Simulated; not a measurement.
# Pr4Fe2InGe4, PBE: a self-consistent calculation at fixed positions

Program: an electronic-structure code (development build), plane waves with its own PAW datasets. The cell is a known structure type with other elements put in, at an estimated volume. It was generated, and needn't be a real material.

## Input

Lengths are in Å, energies in eV and positions fractional. Keys for the starting density, mixing and convergence are left out.

```yaml
crystal:
  lattice:
    - [0.0, 4.355175, 0.0]
    - [8.05084, -2.177588, 0.0]
    - [2.135048, 0.0, -6.955206]
  atoms:
    - { symbol: Pr, position: [0.34754, 0.69508, 0.93785] }
    - { symbol: Pr, position: [0.65246, 0.30492, 0.06215] }
    - { symbol: Pr, position: [0.58823, 0.17646, 0.62154] }
    - { symbol: Pr, position: [0.41177, 0.82354, 0.37846] }
    - { symbol: Fe, position: [0.21763, 0.43526, 0.37238] }
    - { symbol: Fe, position: [0.78237, 0.56474, 0.62762] }
    - { symbol: In, position: [0.0, 0.0, 0.0] }
    - { symbol: Ge, position: [0.0659, 0.1318, 0.34579] }
    - { symbol: Ge, position: [0.9341, 0.8682, 0.65421] }
    - { symbol: Ge, position: [0.20913, 0.41826, 0.72435] }
    - { symbol: Ge, position: [0.79087, 0.58174, 0.27565] }
kpoints:
  mp_grid: { grid: [4, 3, 3], shift: [0.0, 0.5, 0.0] }
magnetization:
  spin_polarized: false
scf:
  occupations: { method: fermi_dirac }
  lower_state_search: "off"
hamiltonian:
  pseudopotentials: { kind: paw }
  xc: pbe
basis:
  ecutwfc: 420
```

## Result

- Free energy: -59481.4148 eV per cell, -5407.4013 eV per atom (its zero depends on the PAW datasets)
- Energy extrapolated to zero smearing: -59480.5511 eV per cell
- Valence electrons: 153
- k-points at the start of the run: 19
- Spin: not polarised

Electrons near each atom are the smooth valence density's integral over a sphere (radii in Å: Pr 1.40, Fe 1.40, In 1.40, Ge 1.40). The spheres may overlap, only waves up to 11 Å⁻¹ are summed, and the values aren't ionic charges.

| Atom | Electrons |
|---|---|
| Pr 1 | 10.42 |
| Pr 2 | 10.42 |
| Pr 3 | 10.45 |
| Pr 4 | 10.45 |
| Fe 5 | 15.66 |
| Fe 6 | 15.66 |
| In 7 | 11.48 |
| Ge 8 | 13.07 |
| Ge 9 | 13.07 |
| Ge 10 | 13.07 |
| Ge 11 | 13.07 |

Long-wave Fourier components of the smooth valence density, as its integral over the cell times exp(-iG·r), in electrons:

| h k l | d, Å | Re | Im |
|---|---|---|---|
| 0 1 0 | 7.696 | -18.7 | 0.00 |
| 0 0 1 | 6.955 | -23.6 | 0.00 |
| 0 1 1 | 6.133 | 4.57 | 0.00 |
| 0 1 -1 | 4.540 | 17.0 | 0.00 |
| 1 0 0 | 4.191 | 18.4 | 0.00 |
| 1 -1 0 | 4.191 | 18.4 | 0.00 |
| 0 2 1 | 3.885 | -19.3 | 0.00 |
| 0 2 0 | 3.848 | 15.7 | 0.00 |
| 1 0 1 | 3.723 | -10.8 | 0.00 |
| 1 -1 -1 | 3.723 | -10.8 | 0.00 |
| 0 1 2 | 3.589 | 18.5 | 0.00 |
| 0 0 2 | 3.478 | -9.60 | 0.00 |
| 1 0 -1 | 3.469 | -0.43 | 0.00 |
| 1 -1 1 | 3.469 | -0.43 | 0.00 |

This state isn't known to be the ground state.
